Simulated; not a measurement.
# Cs3Y, revPBE: a self-consistent calculation at fixed positions

Program: an electronic-structure code (development build), plane waves with its own PAW datasets. The cell is a known structure type with other elements put in, then strained and with its atoms displaced. It was generated, and needn't be a real material.

## Input

Lengths are in Å, energies in eV and positions fractional. Keys for the starting density, mixing and convergence are left out.

```yaml
crystal:
  lattice:
    - [5.413669, 0.012168, 0.073322]
    - [0.012168, 5.341284, 0.005609]
    - [0.073322, 0.005609, 5.477573]
  atoms:
    - { symbol: Cs, position: [0.00269, 0.498985, 0.514021] }
    - { symbol: Cs, position: [0.491828, 0.019814, 0.513457] }
    - { symbol: Cs, position: [0.4975, 0.523825, 0.00636] }
    - { symbol: "Y", position: [0.02001, 0.990506, 0.026008] }
kpoints:
  mp_grid: { grid: [4, 4, 4], shift: [0.0, 0.5, 0.5] }
magnetization:
  spin_polarized: false
scf:
  occupations: { method: fermi_dirac }
  lower_state_search: "off"
hamiltonian:
  pseudopotentials: { kind: paw }
  xc: revpbe
basis:
  ecutwfc: 420
```

## Result

- Free energy: -20881.4402 eV per cell, -5220.3600 eV per atom (its zero depends on the PAW datasets)
- Energy extrapolated to zero smearing: -20881.3115 eV per cell
- Valence electrons: 38
- k-points at the start of the run: 32
- Spin: not polarised

Electrons near each atom are the smooth valence density's integral over a sphere (radii in Å: Cs 1.40, Y 1.40). The spheres may overlap, only waves up to 11 Å⁻¹ are summed, and the values aren't ionic charges.

| Atom | Electrons |
|---|---|
| Cs 1 | 6.74 |
| Cs 2 | 6.74 |
| Cs 3 | 6.74 |
| Y 4 | 8.87 |

Long-wave Fourier components of the smooth valence density, as its integral over the cell times exp(-iG·r), in electrons:

| h k l | d, Å | Re | Im |
|---|---|---|---|
| 0 0 1 | 5.476 | 2.27 | -0.55 |
| 1 0 0 | 5.412 | 2.29 | -1.54 |
| 0 1 0 | 5.341 | 2.35 | 0.58 |
| 1 0 1 | 3.902 | 1.91 | -1.47 |
| 0 1 1 | 3.827 | 2.27 | 0.69 |
| 0 1 -1 | 3.820 | 1.99 | 2.50 |
| 1 1 0 | 3.810 | 2.10 | -0.62 |
| 1 0 -1 | 3.799 | 2.12 | 0.28 |
| 1 -1 0 | 3.793 | 2.03 | -1.16 |
| 1 1 1 | 3.158 | 14.9 | -2.63 |
| 1 -1 1 | 3.144 | 14.6 | -1.53 |
| 1 1 -1 | 3.098 | 14.6 | 0.50 |
| 1 -1 -1 | 3.093 | 14.5 | 1.50 |
| 0 0 2 | 2.738 | 11.6 | -2.53 |

This state isn't known to be the ground state.
